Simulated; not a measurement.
# BaYb2NiO5, PBE: a self-consistent calculation at fixed positions

Program: an electronic-structure code (development build), plane waves with its own PAW datasets. The cell is strained, with displaced atoms. It was generated, and needn't be a real material.

## Input

Lengths are in Å, energies in eV and positions fractional. Keys for the starting density, mixing and convergence are left out.

```yaml
crystal:
  lattice:
    - [0.050815, 5.529218, 0.080774]
    - [3.782979, 0.033346, -0.035757]
    - [1.969605, 2.703151, -5.566322]
  atoms:
    - { symbol: Ba, position: [0.518443, 0.474102, 0.97994] }
    - { symbol: Yb, position: [0.201453, 0.712742, 0.592344] }
    - { symbol: Yb, position: [0.802236, 0.286357, 0.403123] }
    - { symbol: Ni, position: [0.991312, 0.995334, 0.004842] }
    - { symbol: O, position: [0.389693, 0.131245, 0.689769] }
    - { symbol: O, position: [0.90663, 0.122796, 0.708816] }
    - { symbol: O, position: [0.630336, 0.825396, 0.281464] }
    - { symbol: O, position: [0.097947, 0.810127, 0.293686] }
    - { symbol: O, position: [0.008578, 0.506082, 0.995232] }
kpoints:
  mp_grid: { grid: [4, 5, 3], shift: [0.0, 0.0, 0.5] }
magnetization:
  spin_polarized: false
scf:
  occupations: { method: fermi_dirac }
  lower_state_search: "off"
hamiltonian:
  pseudopotentials: { kind: paw }
  xc: pbe
basis:
  ecutwfc: 420
```

## Result

- Free energy: -42225.1395 eV per cell, -4691.6822 eV per atom (its zero depends on the PAW datasets)
- Energy extrapolated to zero smearing: -42224.9071 eV per cell
- Valence electrons: 106
- k-points at the start of the run: 31
- Spin: not polarised

Electrons near each atom are the smooth valence density's integral over a sphere (radii in Å: Ba 1.40, Yb 1.40, Ni 1.38, O 0.95). The spheres may overlap, only waves up to 11 Å⁻¹ are summed, and the values aren't ionic charges.

| Atom | Electrons |
|---|---|
| Ba 1 | 7.42 |
| Yb 2 | 22.27 |
| Yb 3 | 22.28 |
| Ni 4 | 18.21 |
| O 5 | 5.66 |
| O 6 | 5.69 |
| O 7 | 5.66 |
| O 8 | 5.67 |
| O 9 | 5.77 |

Long-wave Fourier components of the smooth valence density, as its integral over the cell times exp(-iG·r), in electrons:

| h k l | d, Å | Re | Im |
|---|---|---|---|
| 0 0 1 | 5.586 | -12.0 | -0.20 |
| 1 0 0 | 5.012 | 28.7 | 1.55 |
| 1 0 1 | 4.898 | 27.2 | 0.66 |
| 0 1 1 | 3.603 | 4.84 | 1.24 |
| 0 1 0 | 3.562 | 7.88 | 1.77 |
| 1 1 1 | 3.148 | -19.2 | 1.77 |
| 1 0 -1 | 3.131 | -13.0 | 3.00 |
| 1 -1 0 | 3.095 | -19.7 | -0.31 |
| 1 0 2 | 3.048 | -12.5 | -0.58 |
| 0 0 2 | 2.793 | 17.3 | -0.65 |
| 2 0 1 | 2.763 | 34.3 | 0.71 |
| 1 -1 -1 | 2.744 | 35.4 | -0.27 |
| 1 1 0 | 2.743 | 37.5 | 2.33 |
| 1 1 2 | 2.742 | 35.7 | 2.27 |

This state isn't known to be the ground state.
